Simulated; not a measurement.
# Ca7Mg2Tl3, PBE: a self-consistent calculation at fixed positions

Program: an electronic-structure code (development build), plane waves with its own PAW datasets. The cell is a known structure type with other elements put in, at an estimated volume. It was generated, and needn't be a real material.

## Input

Lengths are in Å, energies in eV and positions fractional. Keys for the starting density, mixing and convergence are left out.

```yaml
crystal:
  lattice:
    - [5.045945, 0.0, 0.0]
    - [2.522973, -12.74889, 0.0]
    - [0.0, 0.0, -5.02535]
  atoms:
    - { symbol: Ca, position: [0.0, 0.0, 0.0] }
    - { symbol: Mg, position: [0.1027, 0.7946, 0.0] }
    - { symbol: Mg, position: [0.8973, 0.2054, 0.0] }
    - { symbol: Ca, position: [0.40004, 0.19992, 0.0] }
    - { symbol: Ca, position: [0.59996, 0.80008, 0.0] }
    - { symbol: Ca, position: [0.1982, 0.6036, 0.0] }
    - { symbol: Ca, position: [0.8018, 0.3964, 0.0] }
    - { symbol: Tl, position: [0.29317, 0.41366, 0.5] }
    - { symbol: Tl, position: [0.70683, 0.58634, 0.5] }
    - { symbol: Tl, position: [0.5, 0.0, 0.5] }
    - { symbol: Ca, position: [0.0998, 0.8004, 0.5] }
    - { symbol: Ca, position: [0.9002, 0.1996, 0.5] }
kpoints:
  mp_grid: { grid: [4, 2, 4], shift: [0.5, 0.5, 0.5] }
magnetization:
  spin_polarized: false
scf:
  occupations: { method: fermi_dirac, width: 0.0245 }
  lower_state_search: "off"
hamiltonian:
  pseudopotentials: { kind: paw }
  xc: pbe
basis:
  ecutwfc: 420
```

## Result

- Free energy: -50889.2450 eV per cell, -4240.7704 eV per atom (its zero depends on the PAW datasets)
- Energy extrapolated to zero smearing: -50889.2345 eV per cell
- Valence electrons: 129
- k-points at the start of the run: 8
- Spin: not polarised

Electrons near each atom are the smooth valence density's integral over a sphere (radii in Å: Ca 1.40, Mg 1.40, Tl 1.40). The spheres may overlap, only waves up to 11 Å⁻¹ are summed, and the values aren't ionic charges.

| Atom | Electrons |
|---|---|
| Ca 1 | 8.60 |
| Mg 2 | 9.63 |
| Mg 3 | 9.63 |
| Ca 4 | 8.64 |
| Ca 5 | 8.64 |
| Ca 6 | 8.53 |
| Ca 7 | 8.53 |
| Tl 8 | 11.28 |
| Tl 9 | 11.28 |
| Tl 10 | 11.30 |
| Ca 11 | 8.65 |
| Ca 12 | 8.65 |

Long-wave Fourier components of the smooth valence density, as its integral over the cell times exp(-iG·r), in electrons:

| h k l | d, Å | Re | Im |
|---|---|---|---|
| 0 1 0 | 12.749 | 2.74 | 0.00 |
| 0 2 0 | 6.374 | -8.23 | 0.00 |
| 0 0 1 | 5.025 | 9.88 | 0.00 |
| 1 0 0 | 4.950 | 10.8 | 0.00 |
| 1 1 0 | 4.950 | 10.8 | 0.00 |
| 0 1 1 | 4.675 | 7.22 | 0.00 |
| 0 1 -1 | 4.675 | 7.22 | 0.00 |
| 1 -1 0 | 4.339 | -6.26 | 0.00 |
| 1 2 0 | 4.339 | -6.25 | 0.00 |
| 0 3 0 | 4.250 | -12.5 | 0.00 |
| 0 2 1 | 3.946 | -20.4 | 0.00 |
| 0 2 -1 | 3.946 | -20.4 | 0.00 |
| 1 -2 0 | 3.587 | -20.6 | 0.00 |
| 1 3 0 | 3.587 | -20.6 | 0.00 |

This state isn't known to be the ground state.
